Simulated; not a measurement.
# F6P2, a composed functional: a self-consistent calculation at fixed positions

Program: an electronic-structure code (development build), plane waves with its own PAW datasets. The cell is a known structure type with other elements put in, at an estimated volume. It was generated, and needn't be a real material.

## Input

Lengths are in Å, energies in eV and positions fractional. Keys for the starting density, mixing and convergence are left out.

```yaml
crystal:
  lattice:
    - [2.406384, -4.650337, 0.0]
    - [2.406384, -1.702557, -4.327464]
    - [5.696572, 0.0, 0.0]
  atoms:
    - { symbol: F, position: [0.38, 0.75, 0.75] }
    - { symbol: F, position: [0.12, 0.38, 0.75] }
    - { symbol: F, position: [0.75, 0.12, 0.75] }
    - { symbol: F, position: [0.62, 0.25, 0.25] }
    - { symbol: F, position: [0.88, 0.62, 0.25] }
    - { symbol: F, position: [0.25, 0.88, 0.25] }
    - { symbol: P, position: [0.0, 0.0, 0.0] }
    - { symbol: P, position: [0.5, 0.5, 0.5] }
kpoints:
  mp_grid: { grid: [3, 3, 2], shift: [0, 0, 0] }
magnetization:
  spin_polarized: false
scf:
  occupations: { method: fermi_dirac }
hamiltonian:
  pseudopotentials: { kind: paw }
  xc: { preset: r2scan0, exx: 0.302 }
basis:
  ecutwfc: 500
```

## Result

The hybrid ran on the mesh above. Its free energy and density were then corrected to a 4×4×4 mesh, by adding the change that an r2SCAN run showed between the two meshes.

- Free energy: -6367.7923 eV per cell, -795.9740 eV per atom (its zero depends on the PAW datasets)
- Valence electrons: 52
- k-points at the start of the run: 8
- Spin: not polarised

Electrons near each atom are the smooth valence density's integral over a sphere (radii in Å: F 0.96, P 1.39). The spheres may overlap, only waves up to 11 Å⁻¹ are summed, and the values aren't ionic charges.

| Atom | Electrons |
|---|---|
| F 1 | 6.71 |
| F 2 | 6.71 |
| F 3 | 6.71 |
| F 4 | 6.71 |
| F 5 | 6.71 |
| F 6 | 6.71 |
| P 7 | 4.04 |
| P 8 | 4.04 |

Long-wave Fourier components of the smooth valence density, as its integral over the cell times exp(-iG·r), in electrons:

| h k l | d, Å | Re | Im |
|---|---|---|---|
| 0 1 1 | 3.843 | 8.69 | 0.00 |
| 1 0 1 | 3.843 | 8.69 | 0.00 |
| 1 1 0 | 3.843 | 8.69 | 0.00 |
| 0 1 -1 | 2.830 | -1.53 | 0.00 |
| 1 0 -1 | 2.830 | -1.53 | 0.00 |
| 1 1 2 | 2.830 | -1.53 | 0.00 |
| 1 -1 0 | 2.618 | -12.4 | 0.00 |
| 1 2 1 | 2.618 | -12.4 | 0.00 |
| 2 1 1 | 2.618 | -12.4 | 0.00 |
| 0 0 2 | 2.414 | -27.0 | 0.00 |
| 1 -1 -1 | 2.301 | 22.5 | 0.00 |
| 1 2 0 | 2.301 | 22.5 | 0.00 |
| 1 2 2 | 2.301 | -22.5 | 0.00 |
| 1 -1 1 | 2.301 | -22.5 | 0.00 |

This state isn't known to be the ground state.
